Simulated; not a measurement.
# Ge2O8Cd2Li4, r2SCAN: a self-consistent calculation at fixed positions

Program: an electronic-structure code (development build), plane waves with its own PAW datasets. The cell is strained, with displaced atoms. It was generated, and needn't be a real material.

## Input

Lengths are in Å, energies in eV and positions fractional. Keys for the starting density, mixing and convergence are left out.

```yaml
crystal:
  lattice:
    - [6.752024, -0.001523, -0.000604]
    - [-0.001254, 5.562561, -0.002115]
    - [-0.000466, -0.001983, 5.216479]
  atoms:
    - { symbol: Ge, position: [0.513297, 0.186941, 0.979329] }
    - { symbol: Ge, position: [0.001107, 0.807435, 0.522763] }
    - { symbol: O, position: [0.496374, 0.199372, 0.415258] }
    - { symbol: O, position: [0.014167, 0.793038, 0.903337] }
    - { symbol: O, position: [0.285509, 0.341727, 0.87968] }
    - { symbol: O, position: [0.220185, 0.678991, 0.38314] }
    - { symbol: O, position: [0.705647, 0.327845, 0.894773] }
    - { symbol: O, position: [0.768139, 0.626564, 0.407302] }
    - { symbol: Cd, position: [0.0045, 0.181014, 0.987675] }
    - { symbol: Cd, position: [0.494659, 0.806816, 0.498482] }
    - { symbol: Li, position: [0.265204, 0.353841, 0.520087] }
    - { symbol: Li, position: [0.262053, 0.686494, 0.979418] }
    - { symbol: Li, position: [0.744087, 0.351369, 0.549935] }
    - { symbol: Li, position: [0.766425, 0.653328, 0.005967] }
    - { symbol: O, position: [0.012958, 0.164092, 0.422608] }
    - { symbol: O, position: [0.510844, 0.843226, 0.942313] }
kpoints:
  mp_grid: { grid: [3, 3, 4], shift: [0.0, 0.5, 0.0] }
magnetization:
  spin_polarized: false
scf:
  occupations: { method: fermi_dirac }
  lower_state_search: "off"
hamiltonian:
  pseudopotentials: { kind: paw }
  xc: r2scan
basis:
  ecutwfc: 500
```

## Result

- Free energy: -30517.2662 eV per cell, -1907.3291 eV per atom (its zero depends on the PAW datasets)
- Energy extrapolated to zero smearing: -30517.2662 eV per cell
- Valence electrons: 128
- k-points at the start of the run: 19
- Spin: not polarised

Electrons near each atom are the smooth valence density's integral over a sphere (radii in Å: Ge 1.40, O 0.95, Cd 1.40, Li 1.40). The spheres may overlap, only waves up to 11 Å⁻¹ are summed, and the values aren't ionic charges.

| Atom | Electrons |
|---|---|
| Ge 1 | 14.42 |
| Ge 2 | 13.47 |
| O 3 | 5.59 |
| O 4 | 5.66 |
| O 5 | 5.72 |
| O 6 | 5.74 |
| O 7 | 5.95 |
| O 8 | 5.68 |
| Cd 9 | 18.71 |
| Cd 10 | 18.82 |
| Li 11 | 3.87 |
| Li 12 | 3.82 |
| Li 13 | 4.32 |
| Li 14 | 3.48 |
| O 15 | 5.57 |
| O 16 | 5.65 |

Long-wave Fourier components of the smooth valence density, as the integral over the cell of the density times exp(-iG·r), in electrons:

| h k l | d, Å | Re | Im |
|---|---|---|---|
| 1 0 0 | 6.752 | -1.47 | -0.94 |
| 0 1 0 | 5.563 | 14.2 | 0.29 |
| 0 0 1 | 5.216 | -0.35 | 5.70 |
| 1 -1 0 | 4.294 | -1.13 | 2.30 |
| 1 1 0 | 4.292 | 2.93 | -5.60 |
| 1 0 -1 | 4.128 | 6.84 | 1.15 |
| 1 0 1 | 4.128 | 6.02 | 1.43 |
| 0 1 -1 | 3.807 | -0.91 | -38.3 |
| 0 1 1 | 3.804 | 6.13 | -36.9 |
| 2 0 0 | 3.376 | 42.2 | -3.97 |
| 1 -1 1 | 3.316 | 4.11 | 2.58 |
| 1 1 -1 | 3.316 | 7.30 | 1.05 |
| 1 -1 -1 | 3.315 | 0.01 | -0.31 |
| 1 1 1 | 3.313 | -0.65 | 3.26 |

This state isn't known to be the ground state.
